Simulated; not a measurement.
# S8Cu4Cd2Ta2Se, PBE: a self-consistent calculation at fixed positions

Program: an electronic-structure code (development build), plane waves with its own PAW datasets. The cell is a crystal's, with a point defect. It was generated, and needn't be a real material.

## Input

Lengths are in Å, energies in eV and positions fractional. Keys for the starting density, mixing and convergence are left out.

```yaml
crystal:
  lattice:
    - [5.570403, -0.040004, -0.066016]
    - [2.850723, -9.253361, -0.02078]
    - [0.088296, 0.009985, -7.727417]
  atoms:
    - { symbol: S, position: [0.865011, 0.784686, 0.001292] }
    - { symbol: S, position: [0.859359, 0.776418, 0.498222] }
    - { symbol: S, position: [0.640939, 0.216887, 0.005102] }
    - { symbol: S, position: [0.636007, 0.218205, 0.503715] }
    - { symbol: S, position: [0.449925, 0.585049, 0.742285] }
    - { symbol: S, position: [0.055722, 0.416242, 0.246188] }
    - { symbol: S, position: [0.275363, 0.98202, 0.749686] }
    - { symbol: S, position: [0.268706, 0.008306, 0.254013] }
    - { symbol: Cu, position: [0.109467, 0.780905, 0.747039] }
    - { symbol: Cu, position: [0.890007, 0.21567, 0.248077] }
    - { symbol: Cu, position: [0.530604, 0.000222, 0.997691] }
    - { symbol: Cu, position: [0.532495, 0.001968, 0.505952] }
    - { symbol: Cd, position: [0.087735, 0.359866, 0.753134] }
    - { symbol: Cd, position: [0.44264, 0.62993, 0.249361] }
    - { symbol: Ta, position: [0.620185, 0.778002, 0.746753] }
    - { symbol: Ta, position: [0.382381, 0.225967, 0.249719] }
    - { symbol: Se, position: [0.960572, 0.98465, 0.423654] }
kpoints:
  mp_grid: { grid: [4, 2, 3], shift: [0.0, 0.5, 0.0] }
magnetization:
  spin_polarized: false
scf:
  occupations: { method: fermi_dirac }
  lower_state_search: "off"
hamiltonian:
  pseudopotentials: { kind: paw }
  xc: pbe
basis:
  ecutwfc: 420
```

## Result

- Free energy: -75563.4558 eV per cell, -4444.9092 eV per atom (its zero depends on the PAW datasets)
- Energy extrapolated to zero smearing: -75563.3956 eV per cell
- Valence electrons: 206
- k-points at the start of the run: 12
- Spin: not polarised

Electrons near each atom are the smooth valence density's integral over a sphere (radii in Å: S 1.32, Cu 1.40, Cd 1.40, Ta 1.40, Se 1.40). The spheres may overlap, only waves up to 11 Å⁻¹ are summed, and the values aren't ionic charges.

| Atom | Electrons |
|---|---|
| S 1 | 5.33 |
| S 2 | 5.52 |
| S 3 | 5.37 |
| S 4 | 5.35 |
| S 5 | 5.36 |
| S 6 | 5.46 |
| S 7 | 5.48 |
| S 8 | 5.61 |
| Cu 9 | 18.78 |
| Cu 10 | 18.75 |
| Cu 11 | 18.62 |
| Cu 12 | 18.80 |
| Cd 13 | 18.54 |
| Cd 14 | 18.57 |
| Ta 15 | 11.43 |
| Ta 16 | 11.52 |
| Se 17 | 15.30 |

Long-wave Fourier components of the smooth valence density, as its integral over the cell times exp(-iG·r), in electrons:

| h k l | d, Å | Re | Im |
|---|---|---|---|
| 0 1 0 | 9.233 | 43.7 | 0.88 |
| 0 0 1 | 7.726 | -13.2 | -6.01 |
| 0 1 -1 | 5.933 | 21.0 | 2.69 |
| 0 1 1 | 5.917 | -46.0 | -7.05 |
| 1 1 0 | 5.353 | -11.7 | 2.66 |
| 1 0 0 | 5.311 | -11.4 | -2.90 |
| 0 2 0 | 4.616 | -9.20 | 1.85 |
| 1 1 1 | 4.445 | -20.3 | -32.7 |
| 1 0 1 | 4.424 | 2.28 | 11.9 |
| 1 1 -1 | 4.356 | -1.82 | 24.3 |
| 1 0 -1 | 4.330 | -23.2 | -17.4 |
| 1 2 0 | 4.159 | -26.2 | 32.6 |
| 1 -1 0 | 4.100 | -22.2 | 29.8 |
| 0 2 -1 | 3.968 | 32.2 | 5.72 |

This state isn't known to be the ground state.
